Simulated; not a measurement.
# OCo, PBE: a self-consistent calculation at fixed positions

Program: an electronic-structure code (development build), plane waves with its own PAW datasets. The system is an isolated atom, molecule or cluster in a periodic box.

## Input

Lengths are in Å, energies in eV and positions fractional. Keys for the starting density, mixing and convergence are left out.

```yaml
crystal:
  lattice:
    - [9.643611, 0.0, 0.0]
    - [0.0, 10.058275, 0.0]
    - [0.0, 0.0, 10.037599]
  atoms:
    - { symbol: O, position: [0.53200371, 0.423202146, 0.574185472], spin: 2.0 }
    - { symbol: Co, position: [0.46799629, 0.576797854, 0.425814528], spin: 3.0 }
kpoints:
  mp_grid: { grid: [1, 1, 1], shift: [0.0, 0.0, 0.0] }
magnetization:
  spin_polarized: true
scf:
  occupations: { method: fermi_dirac }
hamiltonian:
  pseudopotentials: { kind: paw }
  xc: pbe
basis:
  ecutwfc: 420
```

## Result

- Free energy: -5685.7174 eV per cell, -2842.8587 eV per atom (its zero depends on the PAW datasets)
- Energy extrapolated to zero smearing: -5685.6822 eV per cell
- Valence electrons: 23
- k-points at the start of the run: 1
- Spin: collinear
- Total spin moment of the cell: about 3.1 μB

Electrons near each atom are the smooth valence density's integral over a sphere (radii in Å: O 0.95, Co 1.39). The spheres may overlap, only waves up to 11 Å⁻¹ are summed, and the values aren't ionic charges. The spin moments are the program's own, from other spheres that don't overlap.

| Atom | Electrons | Spin moment, μB |
|---|---|---|
| O 1 | 5.21 | 0.84 |
| Co 2 | 15.69 | 2.10 |

Long-wave Fourier components of the smooth valence density, as its integral over the cell times exp(-iG·r), in electrons:

| h k l | d, Å | Re | Im |
|---|---|---|---|
| 0 1 0 | 10.058 | -19.8 | 4.54 |
| 0 0 1 | 10.038 | -19.9 | -4.39 |
| 1 0 0 | 9.644 | -21.8 | -1.95 |
| 0 1 1 | 7.105 | 21.5 | -0.16 |
| 0 1 -1 | 7.105 | 12.7 | -7.81 |
| 1 1 0 | 6.961 | 20.7 | -2.65 |
| 1 -1 0 | 6.961 | 16.7 | 6.04 |
| 1 0 1 | 6.954 | 17.0 | 5.91 |
| 1 0 -1 | 6.954 | 20.7 | -2.50 |
| 1 1 1 | 5.720 | -20.5 | -1.71 |
| 1 1 -1 | 5.720 | -15.4 | 6.37 |
| 1 -1 1 | 5.720 | -8.70 | -8.60 |
| 1 -1 -1 | 5.720 | -20.3 | -2.01 |
| 0 2 0 | 5.029 | 11.7 | -7.58 |

This state isn't known to be the ground state.
